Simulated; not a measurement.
# Rh3Sn3Re3, PBE: a self-consistent calculation at fixed positions

Program: an electronic-structure code (development build), plane waves with its own PAW datasets. The cell is a known structure type with other elements put in, at an estimated volume. It was generated, and needn't be a real material.

## Input

Lengths are in Å, energies in eV and positions fractional. Keys for the starting density, mixing and convergence are left out.

```yaml
crystal:
  lattice:
    - [7.010498, 0.0, 0.0]
    - [-3.505249, 6.071272, 0.0]
    - [0.0, 0.0, 3.599144]
  atoms:
    - { symbol: Rh, position: [0.6667, 0.3333, 0.5] }
    - { symbol: Rh, position: [0.3333, 0.6667, 0.5] }
    - { symbol: Sn, position: [0.25849, 0.0, 0.5] }
    - { symbol: Sn, position: [0.74151, 0.74151, 0.5] }
    - { symbol: Sn, position: [0.0, 0.25849, 0.5] }
    - { symbol: Rh, position: [0.0, 0.0, 0.0] }
    - { symbol: Re, position: [0.59265, 0.0, 0.0] }
    - { symbol: Re, position: [0.40735, 0.40735, 0.0] }
    - { symbol: Re, position: [0.0, 0.59265, 0.0] }
kpoints:
  mp_grid: { grid: [3, 3, 5], shift: [0.0, 0.0, 0.0] }
magnetization:
  spin_polarized: false
scf:
  occupations: { method: cold, width: 0.0129 }
  lower_state_search: "off"
hamiltonian:
  pseudopotentials: { kind: paw }
  xc: pbe
basis:
  ecutwfc: 420
```

## Result

- Free energy: -69880.0421 eV per cell, -7764.4491 eV per atom (its zero depends on the PAW datasets)
- Energy extrapolated to zero smearing: -69880.0418 eV per cell
- Valence electrons: 138
- k-points at the start of the run: 12
- Spin: not polarised

Electrons near each atom are the smooth valence density's integral over a sphere (radii in Å: Rh 1.40, Sn 1.40, Re 1.40). The spheres may overlap, only waves up to 11 Å⁻¹ are summed, and the values aren't ionic charges.

| Atom | Electrons |
|---|---|
| Rh 1 | 16.50 |
| Rh 2 | 16.50 |
| Sn 3 | 12.58 |
| Sn 4 | 12.58 |
| Sn 5 | 12.58 |
| Rh 6 | 16.83 |
| Re 7 | 13.36 |
| Re 8 | 13.36 |
| Re 9 | 13.36 |

Long-wave Fourier components of the smooth valence density, as its integral over the cell times exp(-iG·r), in electrons:

| h k l | d, Å | Re | Im |
|---|---|---|---|
| 0 1 0 | 6.071 | 2.09 | 0.00 |
| 1 0 0 | 6.071 | 2.09 | 0.00 |
| 1 -1 0 | 6.071 | 2.08 | 0.00 |
| 0 0 1 | 3.599 | -11.2 | 0.00 |
| 1 1 0 | 3.505 | 13.9 | -0.16 |
| 1 -2 0 | 3.505 | 13.9 | -0.16 |
| 2 -1 0 | 3.505 | 13.9 | 0.16 |
| 0 1 1 | 3.096 | 8.88 | 0.00 |
| 0 1 -1 | 3.096 | 8.88 | 0.00 |
| 1 0 1 | 3.096 | 8.88 | 0.00 |
| 1 0 -1 | 3.096 | 8.88 | 0.00 |
| 1 -1 1 | 3.096 | 8.89 | 0.00 |
| 1 -1 -1 | 3.096 | 8.89 | 0.00 |
| 0 2 0 | 3.036 | 6.71 | 0.00 |

This state isn't known to be the ground state.
